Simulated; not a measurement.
# EuGeS4Li2, PBE: a self-consistent calculation at fixed positions

Program: an electronic-structure code (development build), plane waves with its own PAW datasets. The cell is strained, with displaced atoms. It was generated, and needn't be a real material.

## Input

Lengths are in Å, energies in eV and positions fractional. Keys for the starting density, mixing and convergence are left out.

```yaml
crystal:
  lattice:
    - [-3.304881, 3.475829, 3.805607]
    - [3.191283, -3.338365, 3.592103]
    - [3.25585, 3.289334, -3.688708]
  atoms:
    - { symbol: Eu, position: [0.994113, 0.002575, 0.984492] }
    - { symbol: Ge, position: [0.491363, 0.470543, 0.978157] }
    - { symbol: S, position: [0.475281, 0.47202, 0.60358] }
    - { symbol: S, position: [0.535662, 0.155405, 0.021888] }
    - { symbol: S, position: [0.883357, 0.882015, 0.432027] }
    - { symbol: S, position: [0.144235, 0.543709, 0.005224] }
    - { symbol: Li, position: [0.753901, 0.254181, 0.49173] }
    - { symbol: Li, position: [0.259318, 0.753257, 0.511194] }
kpoints:
  mp_grid: { grid: [4, 4, 4], shift: [0.0, 0.0, 0.0] }
magnetization:
  spin_polarized: false
scf:
  occupations: { method: fermi_dirac }
  lower_state_search: "off"
hamiltonian:
  pseudopotentials: { kind: paw }
  xc: pbe
basis:
  ecutwfc: 420
```

## Result

- Free energy: -17081.3372 eV per cell, -2135.1672 eV per atom (its zero depends on the PAW datasets)
- Energy extrapolated to zero smearing: -17080.8680 eV per cell
- Valence electrons: 61
- k-points at the start of the run: 36
- Spin: not polarised

Electrons near each atom are the smooth valence density's integral over a sphere (radii in Å: Eu 1.40, Ge 1.40, S 1.32, Li 1.40). The spheres may overlap, only waves up to 11 Å⁻¹ are summed, and the values aren't ionic charges.

| Atom | Electrons |
|---|---|
| Eu 1 | 14.71 |
| Ge 2 | 13.45 |
| S 3 | 5.43 |
| S 4 | 5.59 |
| S 5 | 5.34 |
| S 6 | 5.36 |
| Li 7 | 2.89 |
| Li 8 | 2.79 |

Long-wave Fourier components of the smooth valence density, as its integral over the cell times exp(-iG·r), in electrons:

| h k l | d, Å | Re | Im |
|---|---|---|---|
| 1 0 0 | 5.080 | -1.29 | -0.37 |
| 1 0 -1 | 4.931 | -1.52 | -1.05 |
| 0 1 -1 | 4.903 | -1.00 | -2.42 |
| 0 1 0 | 4.787 | -1.30 | -2.56 |
| 1 -1 0 | 4.698 | 21.9 | -1.27 |
| 0 0 1 | 4.633 | 20.9 | 2.97 |
| 1 1 -1 | 3.696 | 10.7 | 0.72 |
| 1 -1 1 | 3.381 | 14.0 | 2.37 |
| 1 -1 -1 | 3.222 | 14.2 | -4.29 |
| 2 0 -1 | 2.973 | 22.0 | -8.62 |
| 1 1 0 | 2.893 | 23.0 | 10.1 |
| 1 1 -2 | 2.885 | 21.5 | 6.07 |
| 0 2 -1 | 2.841 | 20.8 | -6.87 |
| 2 -1 0 | 2.834 | 1.54 | 6.53 |

This state isn't known to be the ground state.
